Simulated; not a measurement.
# S8Cu2Rb2Ho4, PBE: a self-consistent calculation at fixed positions

Program: an electronic-structure code (development build), plane waves with its own PAW datasets. The cell is a known structure type with other elements put in, then strained and with its atoms displaced. It was generated, and needn't be a real material.

## Input

Lengths are in Å, energies in eV and positions fractional. Keys for the starting density, mixing and convergence are left out.

```yaml
crystal:
  lattice:
    - [4.020015, 0.007005, -0.006625]
    - [1.998028, -6.882955, -0.004116]
    - [0.022734, -0.001613, -13.825678]
  atoms:
    - { symbol: S, position: [0.264263, 0.49182, 0.378441] }
    - { symbol: S, position: [0.717676, 0.501453, 0.885652] }
    - { symbol: S, position: [0.768312, 0.531454, 0.608217] }
    - { symbol: S, position: [0.25545, 0.478984, 0.088598] }
    - { symbol: S, position: [0.441431, 0.155949, 0.738716] }
    - { symbol: S, position: [0.586022, 0.825427, 0.255677] }
    - { symbol: Cu, position: [0.761298, 0.333477, 0.742384] }
    - { symbol: Cu, position: [0.177881, 0.681079, 0.24324] }
    - { symbol: Rb, position: [0.071642, 0.781932, 0.74798] }
    - { symbol: Rb, position: [0.921626, 0.223672, 0.25408] }
    - { symbol: S, position: [0.003769, 0.982096, 0.007208] }
    - { symbol: S, position: [0.003713, 0.004639, 0.494852] }
    - { symbol: Ho, position: [0.362108, 0.277817, 0.940113] }
    - { symbol: Ho, position: [0.664245, 0.725911, 0.437154] }
    - { symbol: Ho, position: [0.633855, 0.732335, 0.063649] }
    - { symbol: Ho, position: [0.330415, 0.265152, 0.564379] }
kpoints:
  mp_grid: { grid: [5, 3, 2], shift: [0.5, 0.5, 0.0] }
magnetization:
  spin_polarized: false
scf:
  occupations: { method: fermi_dirac }
  lower_state_search: "off"
hamiltonian:
  pseudopotentials: { kind: paw }
  xc: pbe
basis:
  ecutwfc: 420
```

## Result

- Free energy: -72292.5993 eV per cell, -4518.2875 eV per atom (its zero depends on the PAW datasets)
- Energy extrapolated to zero smearing: -72291.2334 eV per cell
- Valence electrons: 188
- k-points at the start of the run: 16
- Spin: not polarised

Electrons near each atom are the smooth valence density's integral over a sphere (radii in Å: S 1.32, Cu 1.40, Rb 1.40, Ho 1.40). The spheres may overlap, only waves up to 11 Å⁻¹ are summed, and the values aren't ionic charges.

| Atom | Electrons |
|---|---|
| S 1 | 5.42 |
| S 2 | 5.44 |
| S 3 | 5.43 |
| S 4 | 5.46 |
| S 5 | 5.58 |
| S 6 | 5.52 |
| Cu 7 | 18.89 |
| Cu 8 | 18.77 |
| Rb 9 | 7.49 |
| Rb 10 | 7.48 |
| S 11 | 5.30 |
| S 12 | 5.31 |
| Ho 13 | 18.99 |
| Ho 14 | 18.94 |
| Ho 15 | 18.95 |
| Ho 16 | 18.95 |

Long-wave Fourier components of the smooth valence density, as its integral over the cell times exp(-iG·r), in electrons:

| h k l | d, Å | Re | Im |
|---|---|---|---|
| 0 0 1 | 13.826 | -0.29 | -0.33 |
| 0 0 2 | 6.913 | 7.05 | -3.84 |
| 0 1 0 | 6.886 | -28.8 | 1.61 |
| 0 1 1 | 6.165 | 51.0 | -0.09 |
| 0 1 -1 | 6.163 | -54.0 | 2.66 |
| 0 1 2 | 4.879 | 6.99 | -1.88 |
| 0 1 -2 | 4.878 | 7.94 | -0.08 |
| 0 0 3 | 4.609 | 5.49 | -1.35 |
| 1 0 0 | 3.863 | -18.2 | 1.54 |
| 1 1 0 | 3.855 | -14.7 | 3.30 |
| 0 1 3 | 3.830 | 30.5 | -5.01 |
| 0 1 -3 | 3.830 | -33.9 | -4.82 |
| 1 0 1 | 3.723 | -16.7 | -7.87 |
| 1 0 -1 | 3.717 | 6.83 | 3.61 |

This state isn't known to be the ground state.
